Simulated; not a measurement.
# Mo4Mg2, PBE: a self-consistent calculation at fixed positions

Program: an electronic-structure code (development build), plane waves with its own PAW datasets. The cell is a known structure type with other elements put in, at an estimated volume. It was generated, and needn't be a real material.

## Input

Lengths are in Å, energies in eV and positions fractional. Keys for the starting density, mixing and convergence are left out.

```yaml
crystal:
  lattice:
    - [-3.007508, 3.007508, 2.569421]
    - [3.007508, -3.007508, 2.569421]
    - [3.007508, 3.007508, -2.569421]
  atoms:
    - { symbol: Mo, position: [0.6697, 0.1697, 0.8394] }
    - { symbol: Mo, position: [0.1697, 0.3303, 0.5] }
    - { symbol: Mo, position: [0.3303, 0.8303, 0.1606] }
    - { symbol: Mo, position: [0.8303, 0.6697, 0.5] }
    - { symbol: Mg, position: [0.25, 0.25, 0.0] }
    - { symbol: Mg, position: [0.75, 0.75, 0.0] }
kpoints:
  mp_grid: { grid: [5, 5, 4], shift: [0.0, 0.0, 0.0] }
magnetization:
  spin_polarized: false
scf:
  occupations: { method: fermi_dirac }
  lower_state_search: "off"
hamiltonian:
  pseudopotentials: { kind: paw }
  xc: pbe
basis:
  ecutwfc: 420
```

## Result

- Free energy: -23665.7005 eV per cell, -3944.2834 eV per atom (its zero depends on the PAW datasets)
- Energy extrapolated to zero smearing: -23665.6157 eV per cell
- Valence electrons: 76
- k-points at the start of the run: 33
- Spin: not polarised

Electrons near each atom are the smooth valence density's integral over a sphere (radii in Å: Mo 1.40, Mg 1.40). The spheres may overlap, only waves up to 11 Å⁻¹ are summed, and the values aren't ionic charges.

| Atom | Electrons |
|---|---|
| Mo 1 | 12.62 |
| Mo 2 | 12.62 |
| Mo 3 | 12.62 |
| Mo 4 | 12.62 |
| Mg 5 | 10.12 |
| Mg 6 | 10.12 |

Long-wave Fourier components of the smooth valence density, as its integral over the cell times exp(-iG·r), in electrons:

| h k l | d, Å | Re | Im |
|---|---|---|---|
| 0 0 1 | 4.253 | 6.94 | 0.00 |
| 1 -1 0 | 4.253 | 6.93 | 0.00 |
| 1 -1 1 | 3.007 | -2.19 | 0.00 |
| 1 -1 -1 | 3.007 | -2.19 | 0.00 |
| 1 1 -1 | 2.569 | 12.3 | 0.00 |
| 2 -1 -1 | 2.383 | -17.0 | 0.00 |
| 0 1 1 | 2.383 | 17.0 | 0.00 |
| 0 1 -2 | 2.383 | -17.0 | 0.00 |
| 1 0 1 | 2.383 | -17.0 | 0.00 |
| 1 0 -2 | 2.383 | 17.0 | 0.00 |
| 1 -2 0 | 2.383 | -17.0 | 0.00 |
| 1 -2 1 | 2.383 | 17.0 | 0.00 |
| 2 -1 0 | 2.383 | 17.0 | 0.00 |
| 0 2 -1 | 2.199 | -16.9 | 0.00 |

This state isn't known to be the ground state.
